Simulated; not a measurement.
# CuZr2Sb3, a composed functional: a self-consistent calculation at fixed positions

Program: an electronic-structure code (development build), plane waves with its own PAW datasets. The cell is strained, with displaced atoms. It was generated, and needn't be a real material.

## Input

Lengths are in Å, energies in eV and positions fractional. Keys for the starting density, mixing and convergence are left out.

```yaml
crystal:
  lattice:
    - [4.014755, -0.029566, -0.003052]
    - [-0.029566, 3.93215, -0.009777]
    - [-0.006736, -0.021579, 8.732578]
  atoms:
    - { symbol: Cu, position: [0.028274, 0.020896, 0.998349] }
    - { symbol: Zr, position: [0.988504, 0.502072, 0.747896] }
    - { symbol: Zr, position: [0.494114, 0.996021, 0.270359] }
    - { symbol: Sb, position: [0.497333, 0.484242, 0.989241] }
    - { symbol: Sb, position: [0.01586, 0.500305, 0.37956] }
    - { symbol: Sb, position: [0.49674, 0.992628, 0.617703] }
kpoints:
  mp_grid: { grid: [5, 5, 2], shift: [0.5, 0.5, 0.0] }
magnetization:
  spin_polarized: false
scf:
  occupations: { method: fermi_dirac, width: 0.0119 }
  lower_state_search: "off"
hamiltonian:
  pseudopotentials: { kind: paw }
  xc: { exchange: r2scan, correlation: pbesol }
basis:
  ecutwfc: 500
```

## Result

- Free energy: -34568.0495 eV per cell, -5761.3416 eV per atom (its zero depends on the PAW datasets)
- Energy extrapolated to zero smearing: -34568.0487 eV per cell
- Valence electrons: 88
- k-points at the start of the run: 26
- Spin: not polarised

Electrons near each atom are the smooth valence density's integral over a sphere (radii in Å: Cu 1.40, Zr 1.40, Sb 1.40). The spheres may overlap, only waves up to 11 Å⁻¹ are summed, and the values aren't ionic charges.

| Atom | Electrons |
|---|---|
| Cu 1 | 18.46 |
| Zr 2 | 9.92 |
| Zr 3 | 9.90 |
| Sb 4 | 13.26 |
| Sb 5 | 13.25 |
| Sb 6 | 13.22 |

Long-wave Fourier components of the smooth valence density, as its integral over the cell times exp(-iG·r), in electrons:

| h k l | d, Å | Re | Im |
|---|---|---|---|
| 0 0 1 | 8.732 | 10.3 | 1.06 |
| 0 0 2 | 4.366 | 13.3 | 3.82 |
| 1 0 0 | 4.014 | 4.96 | -4.10 |
| 0 1 0 | 3.932 | 5.14 | -2.38 |
| 1 0 -1 | 3.650 | 7.54 | -1.73 |
| 1 0 1 | 3.645 | 4.91 | -2.35 |
| 0 1 -1 | 3.592 | 4.57 | -2.78 |
| 0 1 1 | 3.579 | 4.31 | -4.10 |
| 1 0 -2 | 2.958 | 4.25 | -18.0 |
| 1 0 2 | 2.953 | 5.93 | 12.0 |
| 0 1 -2 | 2.929 | 5.72 | 13.7 |
| 0 1 2 | 2.915 | 6.75 | -19.5 |
| 0 0 3 | 2.911 | 36.2 | 2.07 |
| 1 -1 0 | 2.830 | -5.12 | -0.86 |

This state isn't known to be the ground state.
